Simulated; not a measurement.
# S2Pd, a composed functional: a self-consistent calculation at fixed positions

Program: an electronic-structure code (development build), plane waves with its own PAW datasets. The cell is a known structure type with other elements put in, at an estimated volume. It was generated, and needn't be a real material.

## Input

Lengths are in Å, energies in eV and positions fractional. Keys for the starting density, mixing and convergence are left out.

```yaml
crystal:
  lattice:
    - [3.495091, 0.0, 0.0]
    - [-1.747546, 3.026838, 0.0]
    - [0.0, 0.0, 4.71722]
  atoms:
    - { symbol: S, position: [0.3333, 0.6667, 0.255] }
    - { symbol: S, position: [0.6667, 0.3333, 0.745] }
    - { symbol: Pd, position: [0.0, 0.0, 0.0] }
kpoints:
  mp_grid: { grid: [6, 6, 4], shift: [0.0, 0.0, 0.0] }
magnetization:
  spin_polarized: false
scf:
  occupations: { method: fermi_dirac, width: 0.0288 }
  lower_state_search: "off"
hamiltonian:
  pseudopotentials: { kind: paw }
  xc: { exchange: { slater: 0.67, rpw86: 0.33 }, correlation: pbe }
basis:
  ecutwfc: 420
```

## Result

- Free energy: -8615.6538 eV per cell, -2871.8846 eV per atom (its zero depends on the PAW datasets)
- Energy extrapolated to zero smearing: -8615.6527 eV per cell
- Valence electrons: 30
- k-points at the start of the run: 47
- Spin: not polarised

Electrons near each atom are the smooth valence density's integral over a sphere (radii in Å: S 1.32, Pd 1.40). The spheres may overlap, only waves up to 11 Å⁻¹ are summed, and the values aren't ionic charges.

| Atom | Electrons |
|---|---|
| S 1 | 5.35 |
| S 2 | 5.35 |
| Pd 3 | 17.75 |

Long-wave Fourier components of the smooth valence density, as the integral over the cell of the density times exp(-iG·r), in electrons:

| h k l | d, Å | Re | Im |
|---|---|---|---|
| 0 0 1 | 4.717 | 14.5 | 0.00 |
| 1 -1 0 | 3.027 | 9.05 | 0.00 |
| 0 1 0 | 3.027 | 9.05 | 0.00 |
| 1 0 0 | 3.027 | 9.05 | 0.00 |
| 1 -1 1 | 2.547 | 13.1 | 0.00 |
| 1 -1 -1 | 2.547 | 6.86 | 0.00 |
| 0 1 1 | 2.547 | 13.1 | 0.00 |
| 0 1 -1 | 2.547 | 6.85 | 0.00 |
| 1 0 1 | 2.547 | 6.85 | 0.00 |
| 1 0 -1 | 2.547 | 13.1 | 0.00 |
| 0 0 2 | 2.359 | 6.23 | 0.00 |
| 1 -1 2 | 1.861 | 6.99 | 0.00 |
| 1 -1 -2 | 1.861 | 7.10 | 0.00 |
| 0 1 2 | 1.861 | 6.99 | 0.00 |

This state isn't known to be the ground state.
